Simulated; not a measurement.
# Ba4Cr4S8, a composed functional +U: a self-consistent calculation at fixed positions

Program: an electronic-structure code (development build), plane waves with its own PAW datasets. The cell matches entry 4321901 of the Crystallography Open Database, at 1.014 times its volume per atom.

## Input

Lengths are in Å, energies in eV and positions fractional. Keys for the starting density, mixing and convergence are left out.

```yaml
crystal:
  lattice:
    - [4.28053446, 0.0, 9.48708136]
    - [0.0, 4.816832, 0.0]
    - [4.28053446, 0.0, -9.48708136]
  atoms:
    - { symbol: Ba, position: [0.286225, 0.75, 0.963775] }
    - { symbol: Ba, position: [0.786225, 0.75, 0.463775] }
    - { symbol: Ba, position: [0.213775, 0.25, 0.536225] }
    - { symbol: Ba, position: [0.713775, 0.25, 0.036225] }
    - { symbol: Cr, position: [0.4203, 0.25, 0.3297], spin: 3.0 }
    - { symbol: Cr, position: [0.9203, 0.25, 0.8297], spin: -3.0 }
    - { symbol: Cr, position: [0.0797, 0.75, 0.1703], spin: 3.0 }
    - { symbol: Cr, position: [0.5797, 0.75, 0.6703], spin: -3.0 }
    - { symbol: S, position: [0.40285, 0.75, 0.34715] }
    - { symbol: S, position: [0.90285, 0.75, 0.84715] }
    - { symbol: S, position: [0.09715, 0.25, 0.15285] }
    - { symbol: S, position: [0.59715, 0.25, 0.65285] }
    - { symbol: S, position: [0.04865, 0.25, 0.70135] }
    - { symbol: S, position: [0.54865, 0.25, 0.20135] }
    - { symbol: S, position: [0.45135, 0.75, 0.79865] }
    - { symbol: S, position: [0.95135, 0.75, 0.29865] }
kpoints:
  mp_grid: { grid: [3, 4, 3], shift: [0.0, 0.0, 0.0] }
magnetization:
  spin_polarized: true
scf:
  occupations: { method: fermi_dirac }
hamiltonian:
  pseudopotentials: { kind: paw }
  xc:
    exchange: { pbe: { weight: 1.0, kappa: 0.512, mu: 0.1306 } }
    correlation: { pbe: 1.0 }
  hubbard:
    projectors: all-electron-ortho-atomic
    sites: [{ species: Cr, l: d, u_eff: 3.13 }]
basis:
  ecutwfc: 420
```

## Result

- Free energy: -43877.8602 eV per cell, -2742.3663 eV per atom (its zero depends on the PAW datasets)
- Energy extrapolated to zero smearing: -43877.8444 eV per cell
- Valence electrons: 144
- k-points at the start of the run: 15
- Spin: collinear
- Total spin moment of the cell: about 0.0 μB

Electrons near each atom are the smooth valence density's integral over a sphere (radii in Å: Ba 1.40, Cr 1.40, S 1.32). The spheres may overlap, only waves up to 11 Å⁻¹ are summed, and the values aren't ionic charges. The spin moments are the program's own, from other spheres that don't overlap.

| Atom | Electrons | Spin moment, μB |
|---|---|---|
| Ba 1 | 7.34 | 0.00 |
| Ba 2 | 7.34 | 0.00 |
| Ba 3 | 7.34 | 0.00 |
| Ba 4 | 7.34 | 0.00 |
| Cr 5 | 13.15 | 3.35 |
| Cr 6 | 13.15 | -3.35 |
| Cr 7 | 13.15 | 3.35 |
| Cr 8 | 13.15 | -3.35 |
| S 9 | 5.44 | -0.05 |
| S 10 | 5.44 | 0.05 |
| S 11 | 5.44 | -0.05 |
| S 12 | 5.44 | 0.05 |
| S 13 | 5.32 | 0.02 |
| S 14 | 5.32 | -0.02 |
| S 15 | 5.32 | 0.02 |
| S 16 | 5.32 | -0.02 |

Long-wave Fourier components of the smooth valence density, as its integral over the cell times exp(-iG·r), in electrons:

| h k l | d, Å | Re | Im |
|---|---|---|---|
| 1 0 -1 | 9.487 | 37.4 | 0.00 |
| 2 0 -2 | 4.744 | 11.6 | 0.00 |
| 1 1 -1 | 4.295 | -12.1 | 0.00 |
| 1 -1 -1 | 4.295 | 12.1 | 0.00 |
| 0 0 2 | 3.902 | -22.7 | 0.00 |
| 2 0 0 | 3.902 | 22.7 | 0.00 |
| 2 1 -2 | 3.380 | -29.2 | 0.00 |
| 2 -1 -2 | 3.380 | 29.2 | 0.00 |
| 1 1 1 | 3.200 | 54.2 | 0.00 |
| 1 -1 1 | 3.200 | -54.2 | 0.00 |
| 1 0 -3 | 3.178 | -43.6 | 0.00 |
| 3 0 -1 | 3.178 | 43.6 | 0.00 |
| 3 0 -3 | 3.162 | 26.5 | 0.00 |
| 0 1 2 | 3.032 | 9.20 | 0.00 |

This state isn't known to be the ground state.
